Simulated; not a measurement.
# Se8Hf15, PBEsol: a self-consistent calculation at fixed positions

Program: an electronic-structure code (development build), plane waves with its own PAW datasets. The cell is a crystal's, with a point defect. It was generated, and needn't be a real material.

## Input

Lengths are in Å, energies in eV and positions fractional. Keys for the starting density, mixing and convergence are left out.

```yaml
crystal:
  lattice:
    - [-0.007296, 6.55084, 6.466753]
    - [9.880945, -3.333812, 0.047448]
    - [6.548118, 6.550085, -0.006541]
  atoms:
    - { symbol: Se, position: [0.984334, 0.990401, 0.029326] }
    - { symbol: Se, position: [0.992439, 0.023908, 0.492806] }
    - { symbol: Se, position: [0.485607, 0.469046, 0.266806] }
    - { symbol: Se, position: [0.499453, 0.505074, 0.766499] }
    - { symbol: Se, position: [0.509702, 0.012999, 0.960174] }
    - { symbol: Se, position: [0.539941, 0.005182, 0.470773] }
    - { symbol: Se, position: [0.020036, 0.507255, 0.278853] }
    - { symbol: Se, position: [0.949063, 0.477864, 0.800834] }
    - { symbol: Hf, position: [0.241865, 0.120892, 0.08085] }
    - { symbol: Hf, position: [0.220921, 0.08696, 0.598609] }
    - { symbol: Hf, position: [0.737712, 0.60069, 0.324768] }
    - { symbol: Hf, position: [0.756261, 0.635543, 0.838511] }
    - { symbol: Hf, position: [0.787475, 0.129225, 0.018876] }
    - { symbol: Hf, position: [0.742225, 0.120046, 0.600359] }
    - { symbol: Hf, position: [0.227108, 0.64454, 0.315301] }
    - { symbol: Hf, position: [0.234825, 0.636867, 0.805508] }
    - { symbol: Hf, position: [0.756514, 0.39477, 0.194972] }
    - { symbol: Hf, position: [0.783389, 0.394843, 0.6422] }
    - { symbol: Hf, position: [0.241853, 0.881389, 0.92224] }
    - { symbol: Hf, position: [0.274088, 0.383122, 0.186953] }
    - { symbol: Hf, position: [0.319456, 0.391243, 0.668442] }
    - { symbol: Hf, position: [0.739932, 0.869198, 0.463377] }
    - { symbol: Hf, position: [0.741145, 0.869331, 0.929278] }
kpoints:
  mp_grid: { grid: [3, 3, 3], shift: [0.0, 0.5, 0.0] }
magnetization:
  spin_polarized: false
scf:
  occupations: { method: gaussian, width: 0.0211 }
  lower_state_search: "off"
hamiltonian:
  pseudopotentials: { kind: paw }
  xc: pbesol
basis:
  ecutwfc: 420
```

## Result

- Free energy: -277362.4283 eV per cell, -12059.2360 eV per atom (its zero depends on the PAW datasets)
- Energy extrapolated to zero smearing: -277362.4258 eV per cell
- Valence electrons: 518
- k-points at the start of the run: 14
- Spin: not polarised

Electrons near each atom are the smooth valence density's integral over a sphere (radii in Å: Se 1.40, Hf 1.40). The spheres may overlap, only waves up to 11 Å⁻¹ are summed, and the values aren't ionic charges.

| Atom | Electrons |
|---|---|
| Se 1 | 15.23 |
| Se 2 | 15.32 |
| Se 3 | 15.36 |
| Se 4 | 15.23 |
| Se 5 | 15.40 |
| Se 6 | 15.15 |
| Se 7 | 15.57 |
| Se 8 | 15.22 |
| Hf 9 | 23.86 |
| Hf 10 | 23.85 |
| Hf 11 | 24.07 |
| Hf 12 | 24.00 |
| Hf 13 | 23.87 |
| Hf 14 | 24.25 |
| Hf 15 | 24.02 |
| Hf 16 | 23.82 |
| Hf 17 | 24.03 |
| Hf 18 | 24.21 |
| Hf 19 | 23.96 |
| Hf 20 | 24.04 |
| Hf 21 | 24.03 |
| Hf 22 | 23.99 |
| Hf 23 | 24.02 |

Long-wave Fourier components of the smooth valence density, as the integral over the cell of the density times exp(-iG·r), in electrons:

| h k l | d, Å | Re | Im |
|---|---|---|---|
| 0 1 1 | 7.896 | 10.6 | 41.9 |
| 1 0 1 | 7.892 | 1.47 | -28.9 |
| 0 1 0 | 7.625 | -17.6 | -9.61 |
| 1 -1 0 | 7.547 | 20.1 | 5.42 |
| 1 0 0 | 6.495 | 4.94 | 33.6 |
| 0 0 1 | 6.011 | 17.3 | 20.5 |
| 1 1 1 | 6.002 | 10.6 | -4.20 |
| 1 -1 1 | 5.080 | -8.25 | -23.8 |
| 0 2 1 | 5.077 | -9.12 | 5.49 |
| 1 -2 0 | 4.672 | 19.7 | 30.8 |
| 1 1 2 | 4.631 | -26.3 | -28.7 |
| 1 -2 -1 | 4.422 | -44.8 | 10.3 |
| 2 -1 1 | 4.420 | -3.97 | -5.39 |
| 1 -1 -1 | 4.397 | -4.15 | -1.85 |

This state isn't known to be the ground state.
